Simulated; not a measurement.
# SmAs, LDA +U: a self-consistent calculation at fixed positions

Program: an electronic-structure code (development build), plane waves with its own PAW datasets. The cell is a known structure type with other elements put in, at an estimated volume. It was generated, and needn't be a real material.

## Input

Lengths are in Å, energies in eV and positions fractional. Keys for the starting density, mixing and convergence are left out.

```yaml
crystal:
  lattice:
    - [0.0, 2.93246359, 2.93246359]
    - [2.93246359, 0.0, 2.93246359]
    - [2.93246359, 2.93246359, 0.0]
  atoms:
    - { symbol: Sm, position: [0.0, 0.0, 0.0], spin: 0.35 }
    - { symbol: As, position: [0.5, 0.5, 0.5] }
kpoints:
  mp_grid: { grid: [5, 5, 5], shift: [0.0, 0.0, 0.0] }
magnetization:
  spin_polarized: true
scf:
  occupations: { method: fermi_dirac, width: 0.0665 }
hamiltonian:
  pseudopotentials: { kind: paw }
  xc: lda
  hubbard:
    projectors: all-electron-ortho-atomic
    sites: [{ species: Sm, l: f, u_eff: 5.89 }]
basis:
  ecutwfc: 420
```

## Result

- Free energy: -12823.4233 eV per cell, -6411.7117 eV per atom (its zero depends on the PAW datasets)
- Valence electrons: 31
- Spin: collinear
- Total spin moment of the cell: about 5.1 μB

Electrons near each atom are the smooth valence density's integral over a sphere (radii in Å: Sm 1.40, As 1.40). The spheres may overlap, only waves up to 11 Å⁻¹ are summed, and the values aren't ionic charges. The spin moments are the program's own, from other spheres that don't overlap.

| Atom | Electrons | Spin moment, μB |
|---|---|---|
| Sm 1 | 13.64 | 5.08 |
| As 2 | 14.25 | -0.09 |

Eigenvalues of the Hubbard occupation matrices (spin up; spin down):

- Sm 1 4f: 0.06 0.06 1.00 1.00 1.00 1.00 1.00; 0.00 0.00 0.00 0.00 0.01 0.01 0.01

Long-wave Fourier components of the smooth valence density, as its integral over the cell times exp(-iG·r), in electrons:

| h k l | d, Å | Re | Im |
|---|---|---|---|
| 0 0 1 | 3.386 | -1.36 | 0.00 |
| 0 1 0 | 3.386 | -1.36 | 0.00 |
| 1 0 0 | 3.386 | -1.36 | 0.00 |
| 1 1 1 | 3.386 | -1.36 | 0.00 |
| 0 1 1 | 2.933 | 18.3 | 0.00 |
| 1 0 1 | 2.933 | 18.3 | 0.00 |
| 1 1 0 | 2.933 | 18.3 | 0.00 |
| 0 1 -1 | 2.074 | 12.7 | 0.00 |
| 1 0 -1 | 2.074 | 12.7 | 0.00 |
| 1 1 2 | 2.074 | 12.8 | 0.00 |
| 1 2 1 | 2.074 | 12.7 | 0.00 |
| 1 -1 0 | 2.074 | 12.8 | 0.00 |
| 2 1 1 | 2.074 | 12.7 | 0.00 |
| 0 1 2 | 1.768 | -2.23 | 0.00 |

This state isn't known to be the ground state. An open f shell has many self-consistent states, and a run often ends in a higher one.
